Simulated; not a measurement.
# Tl2MnInPd4, r2SCAN with spin-orbit coupling: a self-consistent calculation at fixed positions

Program: an electronic-structure code (development build), plane waves with its own PAW datasets. The cell is a known structure type with other elements put in, then strained and with its atoms displaced. It was generated, and needn't be a real material.

## Input

Lengths are in Å, energies in eV and positions fractional. Keys for the starting density, mixing and convergence are left out.

```yaml
crystal:
  lattice:
    - [-3.738004, 3.65796, 2.967309]
    - [3.623618, -3.817646, 3.021166]
    - [3.624065, 3.703708, -3.157157]
  atoms:
    - { symbol: Tl, position: [0.504133, 0.03591, 0.490038] }
    - { symbol: Tl, position: [0.938899, 0.454038, 0.484125] }
    - { symbol: Mn, position: [0.540909, 0.526682, 0.030592] }
    - { symbol: In, position: [0.01151, 0.995646, 0.033296] }
    - { symbol: Pd, position: [0.442852, 0.428369, 0.371225] }
    - { symbol: Pd, position: [0.59915, 0.971731, 0.024099] }
    - { symbol: Pd, position: [0.112739, 0.084861, 0.653797] }
    - { symbol: Pd, position: [0.940591, 0.554921, 0.993266] }
kpoints:
  mp_grid: { grid: [4, 4, 4], shift: [0.0, 0.5, 0.0] }
magnetization:
  noncollinear: true
  spin_orbit: true
scf:
  occupations: { method: fermi_dirac }
hamiltonian:
  pseudopotentials: { kind: paw_fr }
  xc: r2scan
basis:
  ecutwfc: 500
```

## Result

- Free energy: -60265.3680 eV per cell, -7533.1710 eV per atom (its zero depends on the PAW datasets)
- Energy extrapolated to zero smearing: -60265.2086 eV per cell
- Valence electrons: 126
- k-points at the start of the run: 32
- Spin: spinor wavefunctions, with every site's spin moment under 0.01 μB

Electrons near each atom are the smooth valence density's integral over a sphere (radii in Å: Tl 1.40, Mn 1.40, In 1.40, Pd 1.40). The spheres may overlap, only waves up to 11 Å⁻¹ are summed, and the values aren't ionic charges.

| Atom | Electrons |
|---|---|
| Tl 1 | 11.42 |
| Tl 2 | 11.43 |
| Mn 3 | 14.50 |
| In 4 | 12.02 |
| Pd 5 | 17.48 |
| Pd 6 | 17.36 |
| Pd 7 | 17.24 |
| Pd 8 | 17.37 |

Long-wave Fourier components of the smooth valence density, as its integral over the cell times exp(-iG·r), in electrons:

| h k l | d, Å | Re | Im |
|---|---|---|---|
| 1 -1 0 | 5.245 | 11.5 | -8.41 |
| 0 0 1 | 5.076 | 14.0 | -6.44 |
| 0 1 -1 | 4.764 | -1.86 | 5.67 |
| 1 0 -1 | 4.702 | -2.48 | -0.05 |
| 0 1 0 | 4.524 | -2.20 | -8.84 |
| 1 0 0 | 4.522 | -3.77 | 5.51 |
| 1 -1 1 | 3.675 | 2.82 | 2.89 |
| 1 -1 -1 | 3.620 | -1.86 | 3.90 |
| 1 1 -1 | 2.990 | -15.9 | 7.18 |
| 1 -2 1 | 2.942 | -1.99 | 32.9 |
| 0 1 -2 | 2.925 | -6.44 | 30.1 |
| 2 -1 -1 | 2.897 | -7.03 | -24.0 |
| 1 0 -2 | 2.897 | -2.69 | 31.8 |
| 1 -2 0 | 2.869 | -2.33 | 23.4 |

A later search on this cell and these settings reached a lower state, so the state above isn't the ground state.
